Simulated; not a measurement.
# Ge2AlPd2, revPBE +U with spin-orbit coupling: a self-consistent calculation at fixed positions

Program: an electronic-structure code (development build), plane waves with its own PAW datasets. The cell is a known structure type with other elements put in, at an estimated volume. It was generated, and needn't be a real material.

## Input

Lengths are in Å, energies in eV and positions fractional. Keys for the starting density, mixing and convergence are left out.

```yaml
crystal:
  lattice:
    - [0.0, 4.026846, 0.0]
    - [4.026846, 0.0, 0.0]
    - [2.013423, 2.013423, -4.786275]
  atoms:
    - { symbol: Ge, position: [0.3765, 0.3765, 0.247] }
    - { symbol: Ge, position: [0.6235, 0.6235, 0.753] }
    - { symbol: Al, position: [0.0, 0.0, 0.0] }
    - { symbol: Pd, position: [0.75, 0.25, 0.5], spin: 1, spin_axis: [0.36153, 0.36153, -0.85942] }
    - { symbol: Pd, position: [0.25, 0.75, 0.5], spin: 1, spin_axis: [0.36153, 0.36153, -0.85942] }
kpoints:
  mp_grid: { grid: [5, 5, 4], shift: [0.5, 0.5, 0.5] }
magnetization:
  noncollinear: true
  spin_orbit: true
scf:
  occupations: { method: fermi_dirac }
hamiltonian:
  pseudopotentials: { kind: paw_fr }
  xc: revpbe
  hubbard:
    projectors: all-electron-ortho-atomic
    sites: [{ species: Pd, l: d, u_eff: 3.91 }]
basis:
  ecutwfc: 420
```

## Result

- Free energy: -23095.6981 eV per cell, -4619.1396 eV per atom (its zero depends on the PAW datasets)
- Energy extrapolated to zero smearing: -23095.6640 eV per cell
- Valence electrons: 67
- k-points at the start of the run: 30
- Spin: spinor wavefunctions, with every site's spin moment under 0.01 μB

Electrons near each atom are the smooth valence density's integral over a sphere (radii in Å: Ge 1.40, Al 1.40, Pd 1.40). The spheres may overlap, only waves up to 11 Å⁻¹ are summed, and the values aren't ionic charges.

| Atom | Electrons |
|---|---|
| Ge 1 | 13.57 |
| Ge 2 | 13.57 |
| Al 3 | 1.78 |
| Pd 4 | 17.82 |
| Pd 5 | 17.82 |

Eigenvalues of the Hubbard occupation matrices (spin and orbital together):

- Pd 4 4d: 0.92 0.92 0.93 0.93 0.93 0.93 0.95 0.95 0.96 0.96
- Pd 5 4d: 0.92 0.92 0.93 0.93 0.93 0.93 0.95 0.95 0.96 0.96

Long-wave Fourier components of the smooth valence density, as its integral over the cell times exp(-iG·r), in electrons:

| h k l | d, Å | Re | Im |
|---|---|---|---|
| 0 0 1 | 4.786 | -28.1 | 0.00 |
| 0 1 0 | 3.712 | -14.4 | 0.00 |
| 0 1 1 | 3.712 | -14.4 | 0.00 |
| 1 0 0 | 3.712 | -14.4 | 0.00 |
| 1 0 1 | 3.712 | -14.4 | 0.00 |
| 1 1 1 | 2.847 | -3.39 | 0.00 |
| 1 -1 0 | 2.847 | -3.40 | 0.00 |
| 0 1 2 | 2.501 | 11.9 | 0.00 |
| 0 1 -1 | 2.501 | 11.9 | 0.00 |
| 1 0 2 | 2.501 | 11.9 | 0.00 |
| 1 0 -1 | 2.501 | 11.9 | 0.00 |
| 1 1 0 | 2.447 | 19.7 | 0.00 |
| 1 1 2 | 2.447 | 19.7 | 0.00 |
| 1 -1 1 | 2.447 | 19.7 | 0.00 |

This state isn't known to be the ground state.
